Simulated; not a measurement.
# Lu2Si2O7, r2SCAN: a self-consistent calculation at fixed positions

Program: an electronic-structure code (development build), plane waves with its own PAW datasets. The cell is strained, with displaced atoms. It was generated, and needn't be a real material.

## Input

Lengths are in Å, energies in eV and positions fractional. Keys for the starting density, mixing and convergence are left out.

```yaml
crystal:
  lattice:
    - [3.370458, 4.360651, 0.003748]
    - [3.390623, -4.376084, -0.008633]
    - [0.981927, -0.008692, -4.547384]
  atoms:
    - { symbol: Lu, position: [0.315711, 0.715411, 0.994096] }
    - { symbol: Lu, position: [0.674474, 0.310693, 0.018198] }
    - { symbol: Si, position: [0.21946, 0.237992, 0.598023] }
    - { symbol: Si, position: [0.789088, 0.797792, 0.402848] }
    - { symbol: O, position: [0.00519, 0.008478, 0.483191] }
    - { symbol: O, position: [0.380851, 0.388567, 0.284106] }
    - { symbol: O, position: [0.614454, 0.61477, 0.721759] }
    - { symbol: O, position: [0.390632, 0.081597, 0.789359] }
    - { symbol: O, position: [0.942314, 0.642683, 0.195733] }
    - { symbol: O, position: [0.612659, 0.920261, 0.211219] }
    - { symbol: O, position: [0.104111, 0.385042, 0.754526] }
kpoints:
  mp_grid: { grid: [4, 4, 4], shift: [0.5, 0.0, 0.5] }
magnetization:
  spin_polarized: false
scf:
  occupations: { method: methfessel_paxton, width: 0.0295 }
  lower_state_search: "off"
hamiltonian:
  pseudopotentials: { kind: paw }
  xc: r2scan
basis:
  ecutwfc: 500
```

## Result

- Free energy: -34763.5466 eV per cell, -3160.3224 eV per atom (its zero depends on the PAW datasets)
- Energy extrapolated to zero smearing: -34763.5466 eV per cell
- Valence electrons: 100
- k-points at the start of the run: 32
- Spin: not polarised

Electrons near each atom are the smooth valence density's integral over a sphere (radii in Å: Lu 1.40, Si 1.40, O 0.95). The spheres may overlap, only waves up to 11 Å⁻¹ are summed, and the values aren't ionic charges.

| Atom | Electrons |
|---|---|
| Lu 1 | 23.27 |
| Lu 2 | 23.11 |
| Si 3 | 8.21 |
| Si 4 | 7.16 |
| O 5 | 6.02 |
| O 6 | 5.97 |
| O 7 | 5.90 |
| O 8 | 5.92 |
| O 9 | 5.91 |
| O 10 | 5.95 |
| O 11 | 6.08 |

Long-wave Fourier components of the smooth valence density, as the integral over the cell of the density times exp(-iG·r), in electrons:

| h k l | d, Å | Re | Im |
|---|---|---|---|
| 0 1 0 | 5.280 | -12.6 | 1.37 |
| 1 0 0 | 5.260 | -19.0 | -2.29 |
| 0 0 1 | 4.547 | 34.9 | -1.77 |
| 1 -1 0 | 4.368 | -16.3 | -2.44 |
| 0 1 1 | 3.780 | -9.87 | 1.82 |
| 1 0 1 | 3.765 | -12.0 | -0.26 |
| 1 1 0 | 3.304 | 21.0 | 0.38 |
| 1 0 -1 | 3.187 | -26.8 | 0.66 |
| 0 1 -1 | 3.187 | -16.8 | 3.32 |
| 1 -1 -1 | 3.155 | -33.2 | -5.32 |
| 1 -1 1 | 3.146 | -37.3 | -3.79 |
| 1 1 1 | 2.991 | 40.6 | -3.71 |
| 1 -2 0 | 2.669 | 21.7 | 5.35 |
| 2 -1 0 | 2.661 | 27.2 | 3.59 |

This state isn't known to be the ground state.
